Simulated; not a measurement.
# Sr2Cd4H, PBE: a self-consistent calculation at fixed positions

Program: an electronic-structure code (development build), plane waves with its own PAW datasets. The cell is a crystal's, with a point defect. It was generated, and needn't be a real material.

## Input

Lengths are in Å, energies in eV and positions fractional. Keys for the starting density, mixing and convergence are left out.

```yaml
crystal:
  lattice:
    - [-2.563215, 4.066731, 4.327851]
    - [5.114326, 0.01712, -0.02345]
    - [2.590385, 4.06057, -4.305791]
  atoms:
    - { symbol: Sr, position: [0.321726, 0.048065, 0.170579] }
    - { symbol: Sr, position: [0.695059, 0.948677, 0.823125] }
    - { symbol: Cd, position: [0.871364, 0.354574, 0.199839] }
    - { symbol: Cd, position: [0.268258, 0.310263, 0.584205] }
    - { symbol: Cd, position: [0.097628, 0.636074, 0.808421] }
    - { symbol: Cd, position: [0.732303, 0.679835, 0.359226] }
    - { symbol: H, position: [0.415331, 0.542803, 0.238368] }
kpoints:
  mp_grid: { grid: [3, 4, 3], shift: [0.0, 0.5, 0.0] }
magnetization:
  spin_polarized: false
scf:
  occupations: { method: fermi_dirac }
  lower_state_search: "off"
hamiltonian:
  pseudopotentials: { kind: paw }
  xc: pbe
basis:
  ecutwfc: 420
```

## Result

- Free energy: -40123.5664 eV per cell, -5731.9381 eV per atom (its zero depends on the PAW datasets)
- Energy extrapolated to zero smearing: -40123.4983 eV per cell
- Valence electrons: 101
- k-points at the start of the run: 18
- Spin: not polarised

Electrons near each atom are the smooth valence density's integral over a sphere (radii in Å: Sr 1.40, Cd 1.40, H 0.66). The spheres may overlap, only waves up to 11 Å⁻¹ are summed, and the values aren't ionic charges.

| Atom | Electrons |
|---|---|
| Sr 1 | 8.02 |
| Sr 2 | 8.00 |
| Cd 3 | 18.82 |
| Cd 4 | 18.70 |
| Cd 5 | 18.75 |
| Cd 6 | 18.80 |
| H 7 | 0.61 |

Long-wave Fourier components of the smooth valence density, as the integral over the cell of the density times exp(-iG·r), in electrons:

| h k l | d, Å | Re | Im |
|---|---|---|---|
| 1 0 0 | 5.926 | 16.1 | 2.53 |
| 0 0 1 | 5.894 | -7.53 | -5.88 |
| 1 -1 -1 | 4.415 | -22.8 | 1.88 |
| 0 1 0 | 4.379 | -22.1 | -0.66 |
| 0 1 1 | 4.342 | 0.30 | 6.82 |
| 1 -1 0 | 4.315 | -1.41 | -2.56 |
| 1 0 -1 | 4.305 | -21.0 | 0.44 |
| 1 0 1 | 4.064 | 37.7 | 7.09 |
| 1 -1 -2 | 3.064 | 21.7 | 2.40 |
| 2 -1 -1 | 3.064 | -22.4 | 6.30 |
| 1 1 0 | 3.050 | -28.3 | -0.13 |
| 0 1 -1 | 3.032 | 12.4 | 1.26 |
| 0 1 2 | 2.994 | -30.6 | -10.2 |
| 1 1 1 | 2.991 | -24.7 | -1.14 |

This state isn't known to be the ground state.
